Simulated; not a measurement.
# Pd2InDy, PBE +U: a self-consistent calculation at fixed positions

Program: an electronic-structure code (development build), plane waves with its own PAW datasets. The cell matches entry 1524285 of the Crystallography Open Database, at 1.028 times its volume per atom.

## Input

Lengths are in Å, energies in eV and positions fractional. Keys for the starting density, mixing and convergence are left out.

```yaml
crystal:
  lattice:
    - [0.0, 3.39156723, 3.39156723]
    - [3.39156723, 0.0, 3.39156723]
    - [3.39156723, 3.39156723, 0.0]
  atoms:
    - { symbol: Pd, position: [0.25, 0.25, 0.25] }
    - { symbol: Pd, position: [0.75, 0.75, 0.75] }
    - { symbol: In, position: [0.0, 0.0, 0.0] }
    - { symbol: Dy, position: [0.5, 0.5, 0.5] }
kpoints:
  mp_grid: { grid: [5, 5, 5], shift: [0.0, 0.0, 0.0] }
magnetization:
  spin_polarized: true
scf:
  occupations: { method: fermi_dirac }
hamiltonian:
  pseudopotentials: { kind: paw }
  xc: pbe
  hubbard:
    projectors: all-electron-ortho-atomic
    sites:
      - { species: Dy, l: f, u_eff: 2.9 }
      - { species: Pd, l: d, u_eff: 2.41 }
basis:
  ecutwfc: 420
```

## Result

- Free energy: -30150.1703 eV per cell, -7537.5426 eV per atom (its zero depends on the PAW datasets)
- Energy extrapolated to zero smearing: -30150.1103 eV per cell
- Valence electrons: 69
- k-points at the start of the run: 63 (the crystal's symmetry wasn't imposed)
- Spin: collinear
- Total spin moment of the cell: about 5.0 μB

Electrons near each atom are the smooth valence density's integral over a sphere (radii in Å: Pd 1.40, In 1.40, Dy 1.40). The spheres may overlap, only waves up to 11 Å⁻¹ are summed, and the values aren't ionic charges. The spin moments are the program's own, from other spheres that don't overlap.

| Atom | Electrons | Spin moment, μB |
|---|---|---|
| Pd 1 | 17.34 | 0.01 |
| Pd 2 | 17.34 | 0.01 |
| In 3 | 11.51 | 0.01 |
| Dy 4 | 17.82 | 4.87 |

Long-wave Fourier components of the smooth valence density, as the integral over the cell of the density times exp(-iG·r), in electrons:

| h k l | d, Å | Re | Im |
|---|---|---|---|
| 0 0 1 | 3.916 | -5.52 | 0.00 |
| 0 1 0 | 3.916 | -5.52 | 0.00 |
| 1 0 0 | 3.916 | -5.52 | 0.00 |
| 1 1 1 | 3.916 | -5.52 | 0.00 |
| 0 1 1 | 3.392 | -3.66 | 0.00 |
| 1 0 1 | 3.392 | -3.67 | 0.00 |
| 1 1 0 | 3.392 | -3.66 | 0.00 |
| 0 1 -1 | 2.398 | 35.2 | 0.00 |
| 1 0 -1 | 2.398 | 35.2 | 0.00 |
| 1 1 2 | 2.398 | 35.2 | 0.00 |
| 1 -1 0 | 2.398 | 35.2 | 0.00 |
| 1 2 1 | 2.398 | 35.2 | 0.00 |
| 2 1 1 | 2.398 | 35.2 | 0.00 |
| 0 1 2 | 2.045 | -3.92 | 0.00 |

This state isn't known to be the ground state. An open f shell has many self-consistent states, and a run often ends in a higher one.
